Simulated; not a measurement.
# Pd4As4S4, PBE: a self-consistent calculation at fixed positions

Program: an electronic-structure code (development build), plane waves with its own PAW datasets. The cell is a known structure type with other elements put in, at an estimated volume. It was generated, and needn't be a real material.

## Input

Lengths are in Å, energies in eV and positions fractional. Keys for the starting density, mixing and convergence are left out.

```yaml
crystal:
  lattice:
    - [5.998089, 0.0, 0.0]
    - [0.0, 5.998089, 0.0]
    - [0.0, 0.0, 5.998089]
  atoms:
    - { symbol: Pd, position: [0.9939, 0.9939, 0.9939] }
    - { symbol: Pd, position: [0.5061, 0.0061, 0.4939] }
    - { symbol: Pd, position: [0.4939, 0.5061, 0.0061] }
    - { symbol: Pd, position: [0.0061, 0.4939, 0.5061] }
    - { symbol: As, position: [0.61403, 0.61403, 0.61403] }
    - { symbol: As, position: [0.88597, 0.38597, 0.11403] }
    - { symbol: As, position: [0.11403, 0.88597, 0.38597] }
    - { symbol: As, position: [0.38597, 0.11403, 0.88597] }
    - { symbol: S, position: [0.3838, 0.3838, 0.3838] }
    - { symbol: S, position: [0.1162, 0.6162, 0.8838] }
    - { symbol: S, position: [0.8838, 0.1162, 0.6162] }
    - { symbol: S, position: [0.6162, 0.8838, 0.1162] }
kpoints:
  mp_grid: { grid: [3, 3, 3], shift: [0.5, 0.5, 0.5] }
magnetization:
  spin_polarized: false
scf:
  occupations: { method: fermi_dirac }
  lower_state_search: "off"
hamiltonian:
  pseudopotentials: { kind: paw }
  xc: pbe
basis:
  ecutwfc: 420
```

## Result

- Free energy: -50928.3619 eV per cell, -4244.0302 eV per atom (its zero depends on the PAW datasets)
- Energy extrapolated to zero smearing: -50928.2366 eV per cell
- Valence electrons: 156
- k-points at the start of the run: 4
- Spin: not polarised

Electrons near each atom are the smooth valence density's integral over a sphere (radii in Å: Pd 1.40, As 1.40, S 1.32). The spheres may overlap, only waves up to 11 Å⁻¹ are summed, and the values aren't ionic charges.

| Atom | Electrons |
|---|---|
| Pd 1 | 17.45 |
| Pd 2 | 17.45 |
| Pd 3 | 17.45 |
| Pd 4 | 17.45 |
| As 5 | 14.01 |
| As 6 | 14.01 |
| As 7 | 14.01 |
| As 8 | 14.01 |
| S 9 | 5.36 |
| S 10 | 5.36 |
| S 11 | 5.36 |
| S 12 | 5.36 |

Long-wave Fourier components of the smooth valence density, as its integral over the cell times exp(-iG·r), in electrons:

| h k l | d, Å | Re | Im |
|---|---|---|---|
| 0 1 1 | 4.241 | 0.00 | -13.7 |
| 0 1 -1 | 4.241 | 0.00 | -13.7 |
| 1 0 1 | 4.241 | 0.00 | -13.7 |
| 1 0 -1 | 4.241 | 0.00 | 13.7 |
| 1 1 0 | 4.241 | 0.00 | -13.7 |
| 1 -1 0 | 4.241 | 0.00 | -13.7 |
| 1 1 1 | 3.463 | 27.4 | -8.53 |
| 1 1 -1 | 3.463 | 27.4 | 8.53 |
| 1 -1 1 | 3.463 | 27.4 | 8.53 |
| 1 -1 -1 | 3.463 | 27.4 | -8.53 |
| 0 0 2 | 2.999 | 52.9 | 0.00 |
| 0 2 0 | 2.999 | 52.9 | 0.00 |
| 2 0 0 | 2.999 | 52.9 | 0.00 |
| 0 1 2 | 2.682 | 0.00 | 24.5 |

This state isn't known to be the ground state.
